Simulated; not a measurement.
# W, PBE: a self-consistent calculation at fixed positions

Program: an electronic-structure code (development build), plane waves with its own PAW datasets. The cell is a known structure type with other elements put in, then strained and with its atoms displaced. It was generated, and needn't be a real material.

## Input

Lengths are in Å, energies in eV and positions fractional. Keys for the starting density, mixing and convergence are left out.

```yaml
crystal:
  lattice:
    - [-0.005802, 1.966837, 1.984525]
    - [2.089774, -0.047531, 2.026255]
    - [2.096212, 2.015005, -0.05397]
  atoms:
    - { symbol: W, position: [0.050942, 0.985481, 0.017032] }
kpoints:
  mp_grid: { grid: [8, 7, 7], shift: [0.5, 0.0, 0.0] }
magnetization:
  spin_polarized: false
scf:
  occupations: { method: fermi_dirac, width: 0.011 }
  lower_state_search: "off"
hamiltonian:
  pseudopotentials: { kind: paw }
  xc: pbe
basis:
  ecutwfc: 420
```

## Result

- Free energy: -10384.3295 eV per cell, -10384.3295 eV per atom (its zero depends on the PAW datasets)
- Energy extrapolated to zero smearing: -10384.3293 eV per cell
- Valence electrons: 14
- k-points at the start of the run: 196
- Spin: not polarised

Electrons near each atom are the smooth valence density's integral over a sphere (radii in Å: W 1.40). The spheres may overlap, only waves up to 11 Å⁻¹ are summed, and the values aren't ionic charges.

| Atom | Electrons |
|---|---|
| W 1 | 12.47 |

Long-wave Fourier components of the smooth valence density, as its integral over the cell times exp(-iG·r), in electrons:

| h k l | d, Å | Re | Im |
|---|---|---|---|
| 0 0 1 | 2.406 | 5.36 | -0.58 |
| 0 1 0 | 2.396 | 5.33 | 0.49 |
| 1 0 0 | 2.329 | 4.84 | -1.61 |
| 1 1 1 | 2.321 | 4.78 | -1.67 |
| 0 1 1 | 2.096 | 4.22 | -0.07 |
| 1 1 0 | 2.031 | 3.84 | -0.90 |
| 1 0 1 | 2.013 | 3.52 | -1.60 |
| 0 1 -1 | 1.465 | 1.71 | 0.34 |
| 1 0 -1 | 1.463 | 1.69 | -0.36 |
| 1 2 1 | 1.454 | 1.64 | -0.41 |
| 1 1 2 | 1.452 | 1.53 | -0.72 |
| 1 -1 0 | 1.452 | 1.55 | -0.67 |
| 2 1 1 | 1.397 | 1.19 | -0.92 |
| 0 1 2 | 1.263 | 0.85 | -0.10 |

This state isn't known to be the ground state.
